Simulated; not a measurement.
# Si4Zr2, ωPBEh: a self-consistent calculation at fixed positions

Program: an electronic-structure code (development build), plane waves with its own PAW datasets. The cell matches entry 1528853 of the Crystallography Open Database, at 1.004 times its volume per atom.

## Input

Lengths are in Å, energies in eV and positions fractional. Keys for the starting density, mixing and convergence are left out.

```yaml
crystal:
  lattice:
    - [3.725027, 0.0, 0.0]
    - [1.862514, -7.389973, 0.0]
    - [0.0, 0.0, -3.67496]
  atoms:
    - { symbol: Si, position: [0.75, 0.5, 0.75] }
    - { symbol: Si, position: [0.25, 0.5, 0.25] }
    - { symbol: Zr, position: [0.104, 0.792, 0.75] }
    - { symbol: Zr, position: [0.896, 0.208, 0.25] }
    - { symbol: Si, position: [0.439, 0.122, 0.75] }
    - { symbol: Si, position: [0.561, 0.878, 0.25] }
kpoints:
  mp_grid: { grid: [3, 2, 3], shift: [0, 0, 0] }
magnetization:
  spin_polarized: false
scf:
  occupations: { method: fermi_dirac }
hamiltonian:
  pseudopotentials: { kind: paw }
  xc: wpbeh
basis:
  ecutwfc: 420
```

## Result

The hybrid ran on the mesh above. Its free energy and density were then corrected to a 5×3×5 mesh, by adding the change that a PBE run showed between the two meshes.

- Free energy: -10921.1030 eV per cell, -1820.1838 eV per atom (its zero depends on the PAW datasets)
- Valence electrons: 40
- k-points at the start of the run: 8
- Spin: not polarised

Electrons near each atom are the smooth valence density's integral over a sphere (radii in Å: Si 1.40, Zr 1.40). The spheres may overlap, only waves up to 11 Å⁻¹ are summed, and the values aren't ionic charges.

| Atom | Electrons |
|---|---|
| Si 1 | 3.41 |
| Si 2 | 3.41 |
| Zr 3 | 10.18 |
| Zr 4 | 10.18 |
| Si 5 | 3.54 |
| Si 6 | 3.54 |

Long-wave Fourier components of the smooth valence density, as its integral over the cell times exp(-iG·r), in electrons:

| h k l | d, Å | Re | Im |
|---|---|---|---|
| 0 1 0 | 7.390 | 3.64 | 0.00 |
| 0 2 0 | 3.695 | -9.18 | 0.00 |
| 1 0 0 | 3.612 | 8.34 | 0.00 |
| 1 1 0 | 3.612 | 8.34 | 0.00 |
| 0 1 1 | 3.291 | -10.7 | 0.00 |
| 0 1 -1 | 3.291 | 10.7 | 0.00 |
| 1 2 0 | 2.971 | -5.32 | 0.00 |
| 1 -1 0 | 2.971 | -5.32 | 0.00 |
| 0 2 1 | 2.606 | -3.54 | 0.00 |
| 0 2 -1 | 2.606 | 3.54 | 0.00 |
| 1 0 1 | 2.576 | 5.07 | 0.00 |
| 1 0 -1 | 2.576 | -5.07 | 0.00 |
| 1 1 1 | 2.576 | -5.07 | 0.00 |
| 1 1 -1 | 2.576 | 5.07 | 0.00 |

This state isn't known to be the ground state.
